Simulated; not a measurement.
# Ag6Sb2S5, r2SCAN: a self-consistent calculation at fixed positions

Program: an electronic-structure code (development build), plane waves with its own PAW datasets. The cell is a crystal's, with a point defect. It was generated, and needn't be a real material.

## Input

Lengths are in Å, energies in eV and positions fractional. Keys for the starting density, mixing and convergence are left out.

```yaml
crystal:
  lattice:
    - [5.544192, 3.110614, 2.905011]
    - [-5.504167, 3.130504, 2.807192]
    - [0.037238, -6.320588, 2.943225]
  atoms:
    - { symbol: Ag, position: [0.457656, 0.264703, 0.925706] }
    - { symbol: Ag, position: [0.912793, 0.460915, 0.257237] }
    - { symbol: Ag, position: [0.268492, 0.921916, 0.459726] }
    - { symbol: Ag, position: [0.421057, 0.788582, 0.961409] }
    - { symbol: Ag, position: [0.777505, 0.963635, 0.408971] }
    - { symbol: Ag, position: [0.952685, 0.411194, 0.76634] }
    - { symbol: Sb, position: [0.997981, 0.995077, 0.994632] }
    - { symbol: Sb, position: [0.496842, 0.489768, 0.493191] }
    - { symbol: S, position: [0.571852, 0.23188, 0.243114] }
    - { symbol: S, position: [0.257875, 0.588342, 0.235202] }
    - { symbol: S, position: [0.747076, 0.732382, 0.072247] }
    - { symbol: S, position: [0.744332, 0.075602, 0.750225] }
    - { symbol: S, position: [0.062425, 0.748309, 0.737093] }
kpoints:
  mp_grid: { grid: [3, 3, 3], shift: [0.0, 0.5, 0.0] }
magnetization:
  spin_polarized: false
scf:
  occupations: { method: fermi_dirac, width: 0.0992 }
  lower_state_search: "off"
hamiltonian:
  pseudopotentials: { kind: paw }
  xc: r2scan
basis:
  ecutwfc: 500
```

## Result

- Free energy: -63150.8564 eV per cell, -4857.7582 eV per atom (its zero depends on the PAW datasets)
- Energy extrapolated to zero smearing: -63150.8514 eV per cell
- Valence electrons: 174
- k-points at the start of the run: 14
- Spin: not polarised

Electrons near each atom are the smooth valence density's integral over a sphere (radii in Å: Ag 1.40, Sb 1.40, S 1.32). The spheres may overlap, only waves up to 11 Å⁻¹ are summed, and the values aren't ionic charges.

| Atom | Electrons |
|---|---|
| Ag 1 | 18.02 |
| Ag 2 | 18.06 |
| Ag 3 | 17.91 |
| Ag 4 | 18.02 |
| Ag 5 | 18.05 |
| Ag 6 | 18.12 |
| Sb 7 | 13.13 |
| Sb 8 | 12.99 |
| S 9 | 5.50 |
| S 10 | 5.38 |
| S 11 | 5.44 |
| S 12 | 5.44 |
| S 13 | 5.46 |

Long-wave Fourier components of the smooth valence density, as its integral over the cell times exp(-iG·r), in electrons:

| h k l | d, Å | Re | Im |
|---|---|---|---|
| 0 0 1 | 6.438 | 6.64 | -4.16 |
| 1 0 0 | 6.423 | -0.09 | 6.34 |
| 0 1 0 | 6.335 | 3.29 | 3.19 |
| 1 -1 0 | 5.524 | -19.7 | -3.57 |
| 0 1 -1 | 5.476 | -11.6 | -4.23 |
| 1 0 -1 | 5.460 | -12.8 | -4.23 |
| 1 -1 1 | 4.224 | 0.52 | -2.88 |
| 1 -1 -1 | 4.160 | 0.77 | 2.01 |
| 1 1 -1 | 4.112 | -8.65 | -2.19 |
| 1 0 1 | 3.978 | 3.98 | -6.10 |
| 0 1 1 | 3.930 | 6.07 | -7.40 |
| 1 1 0 | 3.906 | 9.26 | -6.28 |
| 2 -1 0 | 3.350 | -38.5 | 14.7 |
| 0 1 -2 | 3.333 | 38.2 | 6.73 |

This state isn't known to be the ground state.
